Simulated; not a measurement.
# KF, RPBE: a self-consistent calculation at fixed positions

Program: an electronic-structure code (development build), plane waves with its own PAW datasets. The cell is a known structure type with other elements put in, at an estimated volume, with no exact symmetry. It was generated, and needn't be a real material.

## Input

Lengths are in Å, energies in eV and positions fractional. Keys for the starting density, mixing and convergence are left out.

```yaml
crystal:
  lattice:
    - [0.01009471, 2.64786297, 2.74474133]
    - [2.73133943, -0.01036689, 2.76520292]
    - [2.74315628, 2.68014142, -0.02218374]
  atoms:
    - { symbol: K, position: [0.998738, 0.015478, 0.966133] }
    - { symbol: F, position: [0.507475, 0.475761, 0.536141] }
kpoints:
  mp_grid: { grid: [6, 6, 6], shift: [0.5, 0.0, 0.5] }
magnetization:
  spin_polarized: false
scf:
  occupations: { method: fermi_dirac, width: 0.0593 }
  lower_state_search: "off"
hamiltonian:
  pseudopotentials: { kind: paw }
  xc: rpbe
basis:
  ecutwfc: 420
```

## Result

- Free energy: -2355.0698 eV per cell, -1177.5349 eV per atom (its zero depends on the PAW datasets)
- Energy extrapolated to zero smearing: -2355.0698 eV per cell
- Valence electrons: 16
- k-points at the start of the run: 108
- Spin: not polarised

Electrons near each atom are the smooth valence density's integral over a sphere (radii in Å: K 1.40, F 0.96). The spheres may overlap, only waves up to 11 Å⁻¹ are summed, and the values aren't ionic charges.

| Atom | Electrons |
|---|---|
| K 1 | 7.87 |
| F 2 | 6.70 |

Long-wave Fourier components of the smooth valence density, as its integral over the cell times exp(-iG·r), in electrons:

| h k l | d, Å | Re | Im |
|---|---|---|---|
| 0 0 1 | 3.168 | -0.41 | 2.42 |
| 0 1 0 | 3.150 | -0.41 | -1.38 |
| 1 1 1 | 3.134 | -0.45 | 1.34 |
| 1 0 0 | 3.118 | -0.45 | 0.31 |
| 1 1 0 | 2.766 | 10.0 | 0.15 |
| 0 1 1 | 2.732 | 9.91 | 0.14 |
| 1 0 1 | 2.669 | 9.45 | -0.43 |
| 1 0 -1 | 1.944 | 6.51 | 0.13 |
| 1 2 1 | 1.943 | 6.62 | 0.19 |
| 0 1 -1 | 1.936 | 6.18 | 0.58 |
| 1 1 2 | 1.917 | 6.10 | -0.41 |
| 2 1 1 | 1.906 | 6.34 | -0.29 |
| 1 -1 0 | 1.901 | 6.31 | -0.47 |
| 1 1 -1 | 1.669 | -1.10 | -1.59 |

This state isn't known to be the ground state.
